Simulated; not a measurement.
# Ge7Gd3, PBE: a self-consistent calculation at fixed positions

Program: an electronic-structure code (development build), plane waves with its own PAW datasets. The cell is a known structure type with other elements put in, then strained and with its atoms displaced. It was generated, and needn't be a real material.

## Input

Lengths are in Å, energies in eV and positions fractional. Keys for the starting density, mixing and convergence are left out.

```yaml
crystal:
  lattice:
    - [4.082864, -0.010539, 0.094607]
    - [2.072765, -12.51156, 0.017369]
    - [-0.092965, -0.009895, -4.051183]
  atoms:
    - { symbol: Ge, position: [0.220834, 0.619871, 0.498063] }
    - { symbol: Ge, position: [0.808612, 0.412058, 0.524809] }
    - { symbol: Ge, position: [0.066521, 0.81432, 0.892728] }
    - { symbol: Ge, position: [0.928159, 0.177767, 0.979828] }
    - { symbol: Gd, position: [0.025387, 0.986889, 0.535836] }
    - { symbol: Ge, position: [0.424023, 0.19142, 0.48429] }
    - { symbol: Ge, position: [0.604198, 0.813396, 0.558249] }
    - { symbol: Ge, position: [0.452427, 0.97106, 0.053252] }
    - { symbol: Gd, position: [0.410035, 0.352718, 0.968106] }
    - { symbol: Gd, position: [0.680183, 0.642888, 0.089013] }
kpoints:
  mp_grid: { grid: [5, 2, 5], shift: [0.0, 0.5, 0.5] }
magnetization:
  spin_polarized: false
scf:
  occupations: { method: gaussian, width: 0.1253 }
  lower_state_search: "off"
hamiltonian:
  pseudopotentials: { kind: paw }
  xc: pbe
basis:
  ecutwfc: 420
```

## Result

- Free energy: -58041.5165 eV per cell, -5804.1516 eV per atom (its zero depends on the PAW datasets)
- Energy extrapolated to zero smearing: -58041.1050 eV per cell
- Valence electrons: 152
- k-points at the start of the run: 25
- Spin: not polarised

Electrons near each atom are the smooth valence density's integral over a sphere (radii in Å: Ge 1.40, Gd 1.40). The spheres may overlap, only waves up to 11 Å⁻¹ are summed, and the values aren't ionic charges.

| Atom | Electrons |
|---|---|
| Ge 1 | 12.92 |
| Ge 2 | 12.82 |
| Ge 3 | 13.18 |
| Ge 4 | 12.81 |
| Gd 5 | 16.15 |
| Ge 6 | 12.79 |
| Ge 7 | 13.17 |
| Ge 8 | 12.95 |
| Gd 9 | 15.97 |
| Gd 10 | 16.05 |

Long-wave Fourier components of the smooth valence density, as its integral over the cell times exp(-iG·r), in electrons:

| h k l | d, Å | Re | Im |
|---|---|---|---|
| 0 1 0 | 12.506 | 9.42 | 5.88 |
| 0 2 0 | 6.253 | -8.84 | 5.23 |
| 0 3 0 | 4.169 | 12.9 | 6.93 |
| 0 0 1 | 4.048 | -2.39 | 7.84 |
| 1 1 0 | 4.030 | 5.41 | -3.88 |
| 1 0 0 | 4.023 | -6.73 | 0.90 |
| 0 1 1 | 3.857 | 0.27 | 1.43 |
| 0 1 -1 | 3.845 | 2.20 | -8.74 |
| 1 2 0 | 3.672 | 6.50 | -7.75 |
| 1 -1 0 | 3.657 | 11.2 | -11.9 |
| 0 2 1 | 3.406 | -26.3 | -4.37 |
| 0 2 -1 | 3.390 | 5.86 | 8.05 |
| 1 3 0 | 3.170 | 3.31 | -13.7 |
| 1 -2 0 | 3.153 | 9.98 | 2.39 |

This state isn't known to be the ground state.
